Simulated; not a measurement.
# PClBa2, a composed functional: a self-consistent calculation at fixed positions

Program: an electronic-structure code (development build), plane waves with its own PAW datasets. The cell is disordered. It was generated, and needn't be a real material.

## Input

Lengths are in Å, energies in eV and positions fractional. Keys for the starting density, mixing and convergence are left out.

```yaml
crystal:
  lattice:
    - [5.204559, 0.582181, -0.069857]
    - [-0.180006, 4.67048, -0.151192]
    - [-0.08585, -0.518138, 6.455897]
  atoms:
    - { symbol: P, position: [0.01765, 0.635467, 0.435519] }
    - { symbol: Cl, position: [0.405143, 0.991454, 0.683457] }
    - { symbol: Ba, position: [0.629438, 0.137186, 0.248146] }
    - { symbol: Ba, position: [0.095963, 0.55617, 0.928711] }
kpoints:
  mp_grid: { grid: [4, 4, 3], shift: [0.0, 0.0, 0.0] }
magnetization:
  spin_polarized: false
scf:
  occupations: { method: tetrahedron }
  lower_state_search: "off"
hamiltonian:
  pseudopotentials: { kind: paw }
  xc: { exchange: rpbe, correlation: lyp }
basis:
  ecutwfc: 420
```

## Result

- Free energy: -13756.6112 eV per cell, -3439.1528 eV per atom (its zero depends on the PAW datasets)
- Valence electrons: 32
- k-points at the start of the run: 26
- Spin: not polarised

Electrons near each atom are the smooth valence density's integral over a sphere (radii in Å: P 1.39, Cl 1.28, Ba 1.40). The spheres may overlap, only waves up to 11 Å⁻¹ are summed, and the values aren't ionic charges.

| Atom | Electrons |
|---|---|
| P 1 | 4.23 |
| Cl 2 | 6.18 |
| Ba 3 | 7.35 |
| Ba 4 | 7.35 |

Long-wave Fourier components of the smooth valence density, as its integral over the cell times exp(-iG·r), in electrons:

| h k l | d, Å | Re | Im |
|---|---|---|---|
| 0 0 1 | 6.434 | 0.21 | -0.46 |
| 1 0 0 | 5.221 | 0.06 | -2.58 |
| 0 1 0 | 4.636 | 1.22 | 0.50 |
| 1 0 -1 | 4.110 | -4.94 | -1.77 |
| 1 0 1 | 4.001 | 10.0 | -0.85 |
| 0 1 -1 | 3.973 | -0.49 | -0.43 |
| 1 1 0 | 3.593 | -7.38 | 7.70 |
| 0 1 1 | 3.580 | -7.51 | -0.45 |
| 1 -1 0 | 3.353 | -13.3 | -2.87 |
| 1 1 -1 | 3.286 | -5.11 | 6.25 |
| 0 0 2 | 3.217 | -3.11 | 1.46 |
| 1 -1 1 | 3.051 | -0.16 | 2.33 |
| 1 1 1 | 3.007 | 4.96 | -1.25 |
| 1 -1 -1 | 2.901 | -1.43 | 2.68 |

This state isn't known to be the ground state.
